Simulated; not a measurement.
# Cl2Mo4, r2SCAN: a self-consistent calculation at fixed positions

Program: an electronic-structure code (development build), plane waves with its own PAW datasets. The cell is a known structure type with other elements put in, at an estimated volume. It was generated, and needn't be a real material.

## Input

Lengths are in Å, energies in eV and positions fractional. Keys for the starting density, mixing and convergence are left out.

```yaml
crystal:
  lattice:
    - [0.0, 4.039702, 4.039702]
    - [4.039702, 0.0, 4.039702]
    - [4.039702, 4.039702, 0.0]
  atoms:
    - { symbol: Cl, position: [0.0, 0.0, 0.0] }
    - { symbol: Cl, position: [0.25, 0.25, 0.25] }
    - { symbol: Mo, position: [0.625, 0.625, 0.625] }
    - { symbol: Mo, position: [0.125, 0.625, 0.625] }
    - { symbol: Mo, position: [0.625, 0.625, 0.125] }
    - { symbol: Mo, position: [0.625, 0.125, 0.625] }
kpoints:
  mp_grid: { grid: [4, 4, 4], shift: [0.0, 0.0, 0.0] }
magnetization:
  spin_polarized: false
scf:
  occupations: { method: methfessel_paxton, width: 0.1945 }
  lower_state_search: "off"
hamiltonian:
  pseudopotentials: { kind: paw }
  xc: r2scan
total_charge: -1
basis:
  ecutwfc: 500
```

## Result

- Free energy: -22017.1358 eV per cell, -3669.5226 eV per atom (its zero depends on the PAW datasets)
- Energy extrapolated to zero smearing: -22017.1305 eV per cell
- Valence electrons: 71
- k-points at the start of the run: 8
- Spin: not polarised

Electrons near each atom are the smooth valence density's integral over a sphere (radii in Å: Cl 1.28, Mo 1.40). The spheres may overlap, only waves up to 11 Å⁻¹ are summed, and the values aren't ionic charges.

| Atom | Electrons |
|---|---|
| Cl 1 | 6.15 |
| Cl 2 | 6.15 |
| Mo 3 | 12.51 |
| Mo 4 | 12.51 |
| Mo 5 | 12.51 |
| Mo 6 | 12.51 |

Long-wave Fourier components of the smooth valence density, as its integral over the cell times exp(-iG·r), in electrons:

| h k l | d, Å | Re | Im |
|---|---|---|---|
| 0 0 1 | 4.665 | -9.91 | 9.91 |
| 0 1 0 | 4.665 | -9.91 | 9.91 |
| 1 0 0 | 4.665 | -9.91 | 9.91 |
| 1 1 1 | 4.665 | -9.91 | -9.91 |
| 1 2 1 | 2.857 | 6.84 | 0.00 |
| 2 1 1 | 2.857 | 6.84 | 0.00 |
| 0 1 -1 | 2.857 | 6.84 | 0.00 |
| 1 0 -1 | 2.857 | 6.84 | 0.00 |
| 1 1 2 | 2.857 | 6.84 | 0.00 |
| 1 -1 0 | 2.857 | 6.84 | 0.00 |
| 0 1 2 | 2.436 | 10.8 | 10.8 |
| 0 2 1 | 2.436 | 10.8 | 10.8 |
| 1 0 2 | 2.436 | 10.8 | 10.8 |
| 1 1 -1 | 2.436 | 10.8 | -10.8 |

This state isn't known to be the ground state.
